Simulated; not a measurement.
# Zn4Na4Re6, r2SCAN: a self-consistent calculation at fixed positions

Program: an electronic-structure code (development build), plane waves with its own PAW datasets. The cell is a known structure type with other elements put in, at an estimated volume. It was generated, and needn't be a real material.

## Input

Lengths are in Å, energies in eV and positions fractional. Keys for the starting density, mixing and convergence are left out.

```yaml
crystal:
  lattice:
    - [6.27871303, 0.0, 0.0]
    - [0.0, 6.42111761, 0.0]
    - [-2.93747736, 0.0, 5.63084096]
  atoms:
    - { symbol: Zn, position: [0.335, 0.122, 0.073] }
    - { symbol: Zn, position: [0.665, 0.622, 0.427] }
    - { symbol: Zn, position: [0.665, 0.878, 0.927] }
    - { symbol: Zn, position: [0.335, 0.378, 0.573] }
    - { symbol: Na, position: [0.152, 0.846, 0.411] }
    - { symbol: Na, position: [0.848, 0.346, 0.089] }
    - { symbol: Na, position: [0.848, 0.154, 0.589] }
    - { symbol: Na, position: [0.152, 0.654, 0.911] }
    - { symbol: Re, position: [0.372, 0.425, 0.247] }
    - { symbol: Re, position: [0.628, 0.925, 0.253] }
    - { symbol: Re, position: [0.628, 0.575, 0.753] }
    - { symbol: Re, position: [0.372, 0.075, 0.747] }
    - { symbol: Re, position: [0.0, 0.0, 0.0] }
    - { symbol: Re, position: [0.0, 0.5, 0.5] }
kpoints:
  mp_grid: { grid: [3, 3, 3], shift: [0.5, 0.5, 0.0] }
magnetization:
  spin_polarized: false
scf:
  occupations: { method: gaussian, width: 0.1174 }
  lower_state_search: "off"
hamiltonian:
  pseudopotentials: { kind: paw }
  xc: r2scan
basis:
  ecutwfc: 500
```

## Result

- Free energy: -84497.2314 eV per cell, -6035.5165 eV per atom (its zero depends on the PAW datasets)
- Energy extrapolated to zero smearing: -84497.1656 eV per cell
- Valence electrons: 174
- k-points at the start of the run: 10
- Spin: not polarised

Electrons near each atom are the smooth valence density's integral over a sphere (radii in Å: Zn 1.40, Na 1.40, Re 1.40). The spheres may overlap, only waves up to 11 Å⁻¹ are summed, and the values aren't ionic charges.

| Atom | Electrons |
|---|---|
| Zn 1 | 13.40 |
| Zn 2 | 13.40 |
| Zn 3 | 13.40 |
| Zn 4 | 13.40 |
| Na 5 | 8.85 |
| Na 6 | 8.85 |
| Na 7 | 8.85 |
| Na 8 | 8.85 |
| Re 9 | 14.01 |
| Re 10 | 14.01 |
| Re 11 | 14.01 |
| Re 12 | 14.01 |
| Re 13 | 14.05 |
| Re 14 | 14.05 |

Long-wave Fourier components of the smooth valence density, as its integral over the cell times exp(-iG·r), in electrons:

| h k l | d, Å | Re | Im |
|---|---|---|---|
| 1 0 0 | 5.567 | -12.6 | 0.00 |
| 0 1 1 | 4.234 | 32.4 | 0.00 |
| 0 1 -1 | 4.234 | 32.4 | 0.00 |
| 1 1 0 | 4.206 | -17.4 | 0.00 |
| 1 -1 0 | 4.206 | 17.4 | 0.00 |
| 1 1 -1 | 4.133 | -8.67 | 0.00 |
| 1 -1 -1 | 4.133 | -8.67 | 0.00 |
| 0 2 0 | 3.211 | 29.7 | 0.00 |
| 1 0 -2 | 3.172 | 42.3 | 0.00 |
| 1 1 1 | 2.916 | 2.88 | 0.00 |
| 1 -1 1 | 2.916 | 2.88 | 0.00 |
| 1 1 -2 | 2.844 | 7.74 | 0.00 |
| 1 -1 -2 | 2.844 | -7.74 | 0.00 |
| 2 1 -1 | 2.819 | 35.0 | 0.00 |

This state isn't known to be the ground state.
